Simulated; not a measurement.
# BeCl6LiRb2, r2SCAN: a self-consistent calculation at fixed positions

Program: an electronic-structure code (development build), plane waves with its own PAW datasets. The cell is a known structure type with other elements put in, then strained and with its atoms displaced. It was generated, and needn't be a real material.

## Input

Lengths are in Å, energies in eV and positions fractional. Keys for the starting density, mixing and convergence are left out.

```yaml
crystal:
  lattice:
    - [-0.078009, 7.38317, 0.043341]
    - [7.175655, -0.078009, -0.062098]
    - [3.593314, 3.621529, -5.19541]
  atoms:
    - { symbol: Be, position: [0.963434, 0.974403, 0.036959] }
    - { symbol: Cl, position: [0.281962, 0.271128, 0.466979] }
    - { symbol: Cl, position: [0.737661, 0.756688, 0.523505] }
    - { symbol: Li, position: [0.498343, 0.479743, 0.019513] }
    - { symbol: Cl, position: [0.250837, 0.259669, 0.989016] }
    - { symbol: Cl, position: [0.236369, 0.735209, 0.038222] }
    - { symbol: Cl, position: [0.743441, 0.736905, 0.019156] }
    - { symbol: Cl, position: [0.768623, 0.244339, 0.991743] }
    - { symbol: Rb, position: [0.743283, 0.239643, 0.491774] }
    - { symbol: Rb, position: [0.243378, 0.734581, 0.521119] }
kpoints:
  mp_grid: { grid: [3, 3, 4], shift: [0.0, 0.0, 0.5] }
magnetization:
  spin_polarized: false
scf:
  occupations: { method: fermi_dirac }
  lower_state_search: "off"
hamiltonian:
  pseudopotentials: { kind: paw }
  xc: r2scan
basis:
  ecutwfc: 500
```

## Result

- Free energy: -13370.9009 eV per cell, -1337.0901 eV per atom (its zero depends on the PAW datasets)
- Energy extrapolated to zero smearing: -13370.7734 eV per cell
- Valence electrons: 65
- k-points at the start of the run: 18
- Spin: not polarised

Electrons near each atom are the smooth valence density's integral over a sphere (radii in Å: Be 1.31, Cl 1.28, Li 1.40, Rb 1.40). The spheres may overlap, only waves up to 11 Å⁻¹ are summed, and the values aren't ionic charges.

| Atom | Electrons |
|---|---|
| Be 1 | 0.99 |
| Cl 2 | 6.14 |
| Cl 3 | 6.16 |
| Li 4 | 2.67 |
| Cl 5 | 6.12 |
| Cl 6 | 6.12 |
| Cl 7 | 6.16 |
| Cl 8 | 6.17 |
| Rb 9 | 7.44 |
| Rb 10 | 7.43 |

Long-wave Fourier components of the smooth valence density, as its integral over the cell times exp(-iG·r), in electrons:

| h k l | d, Å | Re | Im |
|---|---|---|---|
| 1 0 0 | 6.047 | -2.01 | 0.33 |
| 1 0 1 | 5.981 | -0.06 | 0.34 |
| 0 1 1 | 5.947 | -2.22 | -0.11 |
| 0 1 0 | 5.853 | -3.20 | -0.14 |
| 1 -1 0 | 5.200 | 1.36 | 1.61 |
| 0 0 1 | 5.185 | 1.32 | -1.69 |
| 1 1 1 | 5.091 | 1.35 | -2.74 |
| 1 -1 -1 | 3.710 | 4.37 | 0.47 |
| 2 0 1 | 3.691 | 3.85 | 0.62 |
| 1 1 2 | 3.640 | 3.67 | -0.07 |
| 1 -1 1 | 3.635 | 3.76 | -0.51 |
| 1 1 0 | 3.625 | 3.87 | 3.27 |
| 0 2 1 | 3.587 | 3.62 | 0.03 |
| 2 -1 0 | 3.171 | -4.31 | 0.51 |

This state isn't known to be the ground state.
